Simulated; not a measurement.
# Li2, r2SCAN: a self-consistent calculation at fixed positions

Program: an electronic-structure code (development build), plane waves with its own PAW datasets. The cell is strained, with displaced atoms. It was generated, and needn't be a real material.

## Input

Lengths are in Å, energies in eV and positions fractional. Keys for the starting density, mixing and convergence are left out.

```yaml
crystal:
  lattice:
    - [-3.57219, 0.000482, 3.554582]
    - [1.795712, -1.804233, 1.786667]
    - [1.776826, 1.766943, 1.768263]
  atoms:
    - { symbol: Li, position: [0.965729, 0.055377, 0.904484] }
    - { symbol: Li, position: [0.550616, 0.464681, 0.566749] }
kpoints:
  mp_grid: { grid: [4, 6, 6], shift: [0.5, 0.0, 0.0] }
magnetization:
  spin_polarized: false
scf:
  occupations: { method: gaussian, width: 0.298 }
  lower_state_search: "off"
hamiltonian:
  pseudopotentials: { kind: paw }
  xc: r2scan
basis:
  ecutwfc: 500
```

## Result

- Free energy: -410.0940 eV per cell, -205.0470 eV per atom (its zero depends on the PAW datasets)
- Energy extrapolated to zero smearing: -410.0701 eV per cell
- Valence electrons: 6
- k-points at the start of the run: 72
- Spin: not polarised

Electrons near each atom are the smooth valence density's integral over a sphere (radii in Å: Li 1.40). The spheres may overlap, only waves up to 11 Å⁻¹ are summed, and the values aren't ionic charges.

| Atom | Electrons |
|---|---|
| Li 1 | 2.46 |
| Li 2 | 2.46 |

Long-wave Fourier components of the smooth valence density, as its integral over the cell times exp(-iG·r), in electrons:

| h k l | d, Å | Re | Im |
|---|---|---|---|
| 1 0 0 | 5.039 | 0.07 | 1.27 |
| 0 1 0 | 2.934 | -0.06 | -0.96 |
| 0 0 1 | 2.893 | -0.15 | 1.66 |
| 1 -1 0 | 2.539 | 2.80 | 0.03 |
| 1 1 0 | 2.532 | 3.26 | -0.38 |
| 0 1 1 | 2.520 | 3.20 | 0.09 |
| 2 0 0 | 2.520 | 2.81 | -0.29 |
| 1 0 -1 | 2.512 | 3.15 | -0.45 |
| 1 0 1 | 2.506 | 2.34 | 0.09 |
| 1 -1 -1 | 2.258 | 0.01 | 0.13 |
| 1 1 1 | 2.249 | 0.04 | 1.49 |
| 2 -1 0 | 1.914 | 0.09 | 2.15 |
| 2 1 0 | 1.909 | 0.12 | 0.71 |
| 2 0 -1 | 1.903 | 0.01 | 0.06 |

This state isn't known to be the ground state.
